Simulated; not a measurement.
# Zr8As8, r2SCAN: a self-consistent calculation at fixed positions

Program: an electronic-structure code (development build), plane waves with its own PAW datasets. The cell is a slab in vacuum. It was generated, and needn't be a real material.

## Input

Lengths are in Å, energies in eV and positions fractional. Keys for the starting density, mixing and convergence are left out.

```yaml
crystal:
  lattice:
    - [3.707357, 0.0, 0.0]
    - [1.803255, 3.248408, 0.0]
    - [0.0, 0.0, 40.45091007]
  atoms:
    - { symbol: Zr, position: [0.344551, 0.354981, 0.24112492] }
    - { symbol: Zr, position: [0.325105, 0.364076, 0.55291334] }
    - { symbol: Zr, position: [0.678607, 0.635799, 0.39847259] }
    - { symbol: Zr, position: [0.665066, 0.662935, 0.70552939] }
    - { symbol: Zr, position: [0.33221, 0.340075, 0.32515328] }
    - { symbol: Zr, position: [0.316268, 0.327431, 0.63318535] }
    - { symbol: Zr, position: [0.682171, 0.672205, 0.47903763] }
    - { symbol: Zr, position: [0.679464, 0.63183, 0.78986876] }
    - { symbol: As, position: [0.026132, 0.986812, 0.21013124] }
    - { symbol: As, position: [0.982469, 0.996192, 0.51566358] }
    - { symbol: As, position: [0.991106, 0.019713, 0.36168215] }
    - { symbol: As, position: [0.980848, 0.005383, 0.67228137] }
    - { symbol: As, position: [0.655068, 0.675572, 0.28328516] }
    - { symbol: As, position: [0.683704, 0.638953, 0.59361113] }
    - { symbol: As, position: [0.328404, 0.351918, 0.44087642] }
    - { symbol: As, position: [0.333256, 0.336734, 0.74714493] }
kpoints:
  mp_grid: { grid: [6, 6, 1], shift: [0.5, 0.0, 0.0] }
magnetization:
  spin_polarized: false
scf:
  occupations: { method: fermi_dirac }
  lower_state_search: "off"
hamiltonian:
  pseudopotentials: { kind: paw }
  xc: r2scan
efield:
  axis: 3
  dipole_correction: true
basis:
  ecutwfc: 500
```

## Result

- Free energy: -72492.6878 eV per cell, -4530.7930 eV per atom (its zero depends on the PAW datasets)
- Energy extrapolated to zero smearing: -72492.5520 eV per cell
- Valence electrons: 216
- k-points at the start of the run: 18
- Spin: not polarised

Electrons near each atom are the smooth valence density's integral over a sphere (radii in Å: Zr 1.40, As 1.40). The spheres may overlap, only waves up to 11 Å⁻¹ are summed, and the values aren't ionic charges.

| Atom | Electrons |
|---|---|
| Zr 1 | 10.28 |
| Zr 2 | 10.18 |
| Zr 3 | 10.17 |
| Zr 4 | 10.25 |
| Zr 5 | 10.15 |
| Zr 6 | 10.16 |
| Zr 7 | 10.25 |
| Zr 8 | 9.81 |
| As 9 | 14.41 |
| As 10 | 14.71 |
| As 11 | 14.72 |
| As 12 | 14.74 |
| As 13 | 14.43 |
| As 14 | 14.55 |
| As 15 | 14.54 |
| As 16 | 14.41 |

Long-wave Fourier components of the smooth valence density, as its integral over the cell times exp(-iG·r), in electrons:

| h k l | d, Å | Re | Im |
|---|---|---|---|
| 0 0 1 | 40.451 | -103 | -3.47 |
| 0 0 2 | 20.226 | -37.1 | -2.90 |
| 0 0 3 | 13.484 | 15.3 | 2.61 |
| 0 0 4 | 10.113 | 27.6 | 5.55 |
| 0 0 5 | 8.090 | 4.91 | -1.17 |
| 0 0 6 | 6.742 | -9.96 | -7.64 |
| 0 0 7 | 5.779 | -17.6 | 1.11 |
| 0 0 8 | 5.056 | 2.94 | 5.56 |
| 0 0 9 | 4.495 | 13.3 | -0.61 |
| 0 0 10 | 4.045 | 5.57 | 2.18 |
| 0 0 11 | 3.677 | -7.11 | -4.13 |
| 0 0 12 | 3.371 | -6.84 | -16.8 |
| 0 1 0 | 3.248 | -10.6 | -0.89 |
| 1 0 0 | 3.241 | -2.02 | 1.61 |

This state isn't known to be the ground state.
